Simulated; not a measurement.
# Zr2Si2O8, PBE: a self-consistent calculation at fixed positions

Program: an electronic-structure code (development build), plane waves with its own PAW datasets. The cell is strained, with displaced atoms. It was generated, and needn't be a real material.

## Input

Lengths are in Å, energies in eV and positions fractional. Keys for the starting density, mixing and convergence are left out.

```yaml
crystal:
  lattice:
    - [-3.335197, 3.319796, 3.009698]
    - [3.244999, -3.339264, 2.931581]
    - [3.303781, 3.307848, -3.0312]
  atoms:
    - { symbol: Zr, position: [0.886139, 0.130913, 0.761353] }
    - { symbol: Zr, position: [0.111804, 0.859928, 0.237505] }
    - { symbol: Si, position: [0.613233, 0.378327, 0.24707] }
    - { symbol: Si, position: [0.384396, 0.641854, 0.753771] }
    - { symbol: O, position: [0.262777, 0.20839, 0.081091] }
    - { symbol: O, position: [0.194087, 0.622661, 0.932917] }
    - { symbol: O, position: [0.632361, 0.194325, 0.437328] }
    - { symbol: O, position: [0.193536, 0.254334, 0.563381] }
    - { symbol: O, position: [0.740743, 0.811324, 0.945432] }
    - { symbol: O, position: [0.814099, 0.745289, 0.452397] }
    - { symbol: O, position: [0.380858, 0.796861, 0.578017] }
    - { symbol: O, position: [0.79564, 0.357779, 0.06879] }
kpoints:
  mp_grid: { grid: [4, 4, 4], shift: [0.0, 0.0, 0.0] }
magnetization:
  spin_polarized: false
scf:
  occupations: { method: fermi_dirac }
  lower_state_search: "off"
hamiltonian:
  pseudopotentials: { kind: paw }
  xc: pbe
basis:
  ecutwfc: 420
```

## Result

- Free energy: -14195.3899 eV per cell, -1182.9492 eV per atom (its zero depends on the PAW datasets)
- Energy extrapolated to zero smearing: -14195.3899 eV per cell
- Valence electrons: 80
- k-points at the start of the run: 36
- Spin: not polarised

Electrons near each atom are the smooth valence density's integral over a sphere (radii in Å: Zr 1.40, Si 1.40, O 0.95). The spheres may overlap, only waves up to 11 Å⁻¹ are summed, and the values aren't ionic charges.

| Atom | Electrons |
|---|---|
| Zr 1 | 10.28 |
| Zr 2 | 10.16 |
| Si 3 | 7.53 |
| Si 4 | 7.89 |
| O 5 | 5.96 |
| O 6 | 5.90 |
| O 7 | 5.83 |
| O 8 | 5.85 |
| O 9 | 5.93 |
| O 10 | 5.92 |
| O 11 | 5.99 |
| O 12 | 5.90 |

Long-wave Fourier components of the smooth valence density, as the integral over the cell of the density times exp(-iG·r), in electrons:

| h k l | d, Å | Re | Im |
|---|---|---|---|
| 1 -1 0 | 4.680 | 0.63 | 1.25 |
| 0 0 1 | 4.635 | 0.98 | 0.12 |
| 1 0 -1 | 4.467 | 7.85 | 0.10 |
| 0 1 -1 | 4.438 | -6.60 | -0.56 |
| 1 0 0 | 4.408 | 8.36 | 0.41 |
| 0 1 0 | 4.333 | 7.25 | -0.13 |
| 1 -1 1 | 3.314 | -21.8 | 0.20 |
| 1 -1 -1 | 3.273 | 20.7 | 0.88 |
| 1 1 -1 | 2.970 | -0.96 | 0.57 |
| 2 -1 -1 | 2.665 | -3.39 | 0.13 |
| 2 -1 0 | 2.663 | 5.19 | -1.14 |
| 0 1 -2 | 2.659 | 2.46 | 0.64 |
| 1 0 -2 | 2.655 | 4.15 | 1.29 |
| 1 -2 1 | 2.647 | 2.94 | 0.78 |

This state isn't known to be the ground state.
